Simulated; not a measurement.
# Fe2, PBEsol: a self-consistent calculation at fixed positions

Program: an electronic-structure code (development build), plane waves with its own PAW datasets. The cell is a known structure type with other elements put in, at an estimated volume. It was generated, and needn't be a real material.

## Input

Lengths are in Å, energies in eV and positions fractional. Keys for the starting density, mixing and convergence are left out.

```yaml
crystal:
  lattice:
    - [2.93420672, 0.0, 0.0]
    - [0.0, 2.93420672, 0.0]
    - [0.0, 0.0, 2.93420672]
  atoms:
    - { symbol: Fe, position: [0.0, 0.0, 0.0], spin: 3.76, spin_axis: [0.12448, -0.92742, -0.3527] }
    - { symbol: Fe, position: [0.5, 0.5, 0.5], spin: 3.76, spin_axis: [0.09054, 0.78456, -0.6134] }
kpoints:
  mp_grid: { grid: [6, 6, 6], shift: [0.0, 0.0, 0.0] }
magnetization:
  noncollinear: true
  spin_orbit: false
scf:
  occupations: { method: methfessel_paxton, width: 0.0634 }
hamiltonian:
  pseudopotentials: { kind: paw }
  xc: pbesol
basis:
  ecutwfc: 420
```

## Result

The moments were held by a constraint that the input above leaves out: spin_locking {"lock_directions": true}.

- Free energy: -8896.7672 eV per cell, -4448.3836 eV per atom (its zero depends on the PAW datasets)
- Energy extrapolated to zero smearing: -8896.7667 eV per cell
- Valence electrons: 32
- k-points at the start of the run: 20
- Spin: spinor wavefunctions
- Total spin moment of the cell: about (0.5, -0.3, -2.2) μB

Electrons near each atom are the smooth valence density's integral over a sphere (radii in Å: Fe 1.40). The spheres may overlap, only waves up to 11 Å⁻¹ are summed, and the values aren't ionic charges. The spin moments are the program's own, under a smooth weight round each atom that overlaps its neighbours', so an atom can show some of a neighbour's spin and they needn't add up to the total.

| Atom | Electrons | Spin moment (x, y, z), μB |
|---|---|---|
| Fe 1 | 15.77 | 0.28, -2.05, -0.80 |
| Fe 2 | 15.77 | 0.20, 1.73, -1.38 |

Long-wave Fourier components of the smooth valence density, as its integral over the cell times exp(-iG·r), in electrons:

| h k l | d, Å | Re | Im |
|---|---|---|---|
| 0 1 1 | 2.075 | 17.3 | 0.00 |
| 0 1 -1 | 2.075 | 17.3 | 0.00 |
| 1 0 1 | 2.075 | 17.3 | 0.00 |
| 1 0 -1 | 2.075 | 17.3 | 0.00 |
| 1 1 0 | 2.075 | 17.3 | 0.00 |
| 1 -1 0 | 2.075 | 17.3 | 0.00 |
| 0 0 2 | 1.467 | 11.5 | 0.00 |
| 0 2 0 | 1.467 | 11.5 | 0.00 |
| 2 0 0 | 1.467 | 11.5 | 0.00 |
| 1 1 2 | 1.198 | 7.92 | 0.00 |
| 1 1 -2 | 1.198 | 7.92 | 0.00 |
| 1 2 1 | 1.198 | 7.92 | 0.00 |
| 1 2 -1 | 1.198 | 7.92 | 0.00 |
| 1 -2 1 | 1.198 | 7.92 | 0.00 |
